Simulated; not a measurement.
# RuNaO2, PBE with spin-orbit coupling: a self-consistent calculation at fixed positions

Program: an electronic-structure code (development build), plane waves with its own PAW datasets. The cell matches entry 4343904 of the Crystallography Open Database, at 1.005 times its volume per atom.

## Input

Lengths are in Å, energies in eV and positions fractional. Keys for the starting density, mixing and convergence are left out.

```yaml
crystal:
  lattice:
    - [1.511543, 2.618067, 0.0]
    - [-1.511543, 2.618067, 0.0]
    - [0.0, -1.745375, 5.506163]
  atoms:
    - { symbol: Ru, position: [0.5, 0.5, 0.5], spin: 2, spin_axis: [0.28835, -0.9302, -0.22711] }
    - { symbol: Na, position: [0.0, 0.0, 0.0] }
    - { symbol: O, position: [0.235, 0.235, 0.705] }
    - { symbol: O, position: [0.765, 0.765, 0.295] }
kpoints:
  mp_grid: { grid: [7, 7, 3], shift: [0.5, 0.5, 0.5] }
magnetization:
  noncollinear: true
  spin_orbit: true
scf:
  occupations: { method: fermi_dirac, width: 0.0184 }
hamiltonian:
  pseudopotentials: { kind: paw_fr }
  xc: pbe
basis:
  ecutwfc: 420
```

## Result

- Free energy: -8500.8950 eV per cell, -2125.2237 eV per atom (its zero depends on the PAW datasets)
- Energy extrapolated to zero smearing: -8500.8937 eV per cell
- Valence electrons: 37
- k-points at the start of the run: 74
- Spin: spinor wavefunctions
- Total spin moment of the cell: about (0.0, 0.2, -1.0) μB

Electrons near each atom are the smooth valence density's integral over a sphere (radii in Å: Ru 1.40, Na 1.40, O 0.95). The spheres may overlap, only waves up to 11 Å⁻¹ are summed, and the values aren't ionic charges. The spin moments are the program's own, under a smooth weight round each atom that overlaps its neighbours', so an atom can show some of a neighbour's spin and they needn't add up to the total.

| Atom | Electrons | Spin moment (x, y, z), μB |
|---|---|---|
| Ru 1 | 15.45 | 0.00, 0.13, -0.75 |
| Na 2 | 8.48 | 0.00, 0.00, 0.00 |
| O 3 | 5.70 | 0.00, 0.02, -0.14 |
| O 4 | 5.70 | 0.00, 0.02, -0.14 |

Long-wave Fourier components of the smooth valence density, as its integral over the cell times exp(-iG·r), in electrons:

| h k l | d, Å | Re | Im |
|---|---|---|---|
| 0 0 1 | 5.506 | -8.59 | 0.00 |
| 0 0 2 | 2.753 | 8.05 | 0.00 |
| 0 1 0 | 2.586 | -1.31 | 0.00 |
| 1 0 0 | 2.586 | -1.31 | 0.00 |
| 1 1 -1 | 2.586 | -1.30 | 0.00 |
| 0 1 -1 | 2.496 | 6.47 | 0.00 |
| 1 0 -1 | 2.496 | 6.47 | 0.00 |
| 1 1 0 | 2.496 | 6.47 | 0.00 |
| 0 1 1 | 2.211 | 18.9 | 0.00 |
| 1 0 1 | 2.211 | 18.9 | 0.00 |
| 1 1 -2 | 2.211 | 18.8 | 0.00 |
| 0 1 -2 | 2.052 | 2.09 | 0.00 |
| 1 0 -2 | 2.052 | 2.09 | 0.00 |
| 1 1 1 | 2.052 | 2.09 | 0.00 |

This state isn't known to be the ground state.
